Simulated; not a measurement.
# Cl2Sr3O5Co2, r2SCAN: a self-consistent calculation at fixed positions

Program: an electronic-structure code (development build), plane waves with its own PAW datasets. The cell is strained, with displaced atoms. It was generated, and needn't be a real material.

## Input

Lengths are in Å, energies in eV and positions fractional. Keys for the starting density, mixing and convergence are left out.

```yaml
crystal:
  lattice:
    - [0.001206, 3.961871, 0.020968]
    - [3.987402, 0.001206, -0.002917]
    - [2.003254, 1.917204, -12.220223]
  atoms:
    - { symbol: Cl, position: [0.294803, 0.328237, 0.423919] }
    - { symbol: Cl, position: [0.688383, 0.673485, 0.593076] }
    - { symbol: Sr, position: [0.171923, 0.111456, 0.674183] }
    - { symbol: Sr, position: [0.870564, 0.891104, 0.316419] }
    - { symbol: Sr, position: [0.037389, 0.024252, 0.979507] }
    - { symbol: O, position: [0.570948, 0.544393, 0.974456] }
    - { symbol: O, position: [0.139385, 0.559397, 0.814711] }
    - { symbol: O, position: [0.613144, 0.094381, 0.799445] }
    - { symbol: O, position: [0.940947, 0.458139, 0.181346] }
    - { symbol: O, position: [0.385049, 0.841929, 0.172497] }
    - { symbol: Co, position: [0.41034, 0.421021, 0.162151] }
    - { symbol: Co, position: [0.518803, 0.556042, 0.842704] }
kpoints:
  mp_grid: { grid: [5, 5, 2], shift: [0.0, 0.0, 0.5] }
magnetization:
  spin_polarized: false
scf:
  occupations: { method: fermi_dirac, width: 0.0336 }
  lower_state_search: "off"
hamiltonian:
  pseudopotentials: { kind: paw }
  xc: r2scan
basis:
  ecutwfc: 500
```

## Result

- Free energy: -25948.3293 eV per cell, -2162.3608 eV per atom (its zero depends on the PAW datasets)
- Energy extrapolated to zero smearing: -25948.3070 eV per cell
- Valence electrons: 108
- k-points at the start of the run: 25
- Spin: not polarised

Electrons near each atom are the smooth valence density's integral over a sphere (radii in Å: Cl 1.28, Sr 1.40, O 0.95, Co 1.39). The spheres may overlap, only waves up to 11 Å⁻¹ are summed, and the values aren't ionic charges.

| Atom | Electrons |
|---|---|
| Cl 1 | 6.27 |
| Cl 2 | 6.30 |
| Sr 3 | 8.08 |
| Sr 4 | 8.02 |
| Sr 5 | 7.96 |
| O 6 | 5.71 |
| O 7 | 5.83 |
| O 8 | 5.62 |
| O 9 | 5.65 |
| O 10 | 5.70 |
| Co 11 | 17.19 |
| Co 12 | 18.27 |

Long-wave Fourier components of the smooth valence density, as its integral over the cell times exp(-iG·r), in electrons:

| h k l | d, Å | Re | Im |
|---|---|---|---|
| 0 0 1 | 12.229 | 22.7 | 2.71 |
| 0 0 2 | 6.114 | -19.7 | 1.32 |
| 0 0 3 | 4.076 | -24.6 | 4.19 |
| 0 1 1 | 3.936 | -17.5 | 2.39 |
| 0 1 0 | 3.934 | -22.0 | 0.55 |
| 1 0 0 | 3.917 | -20.0 | -8.18 |
| 1 0 1 | 3.904 | -17.0 | -7.30 |
| 0 1 2 | 3.584 | -1.09 | -0.69 |
| 0 1 -1 | 3.580 | -10.5 | 0.53 |
| 1 0 -1 | 3.578 | -7.82 | 2.24 |
| 1 0 2 | 3.549 | -2.68 | 2.07 |
| 1 0 -2 | 3.095 | 13.6 | 4.62 |
| 0 1 3 | 3.093 | 22.5 | -1.67 |
| 0 1 -2 | 3.088 | 11.0 | 1.10 |

This state isn't known to be the ground state.
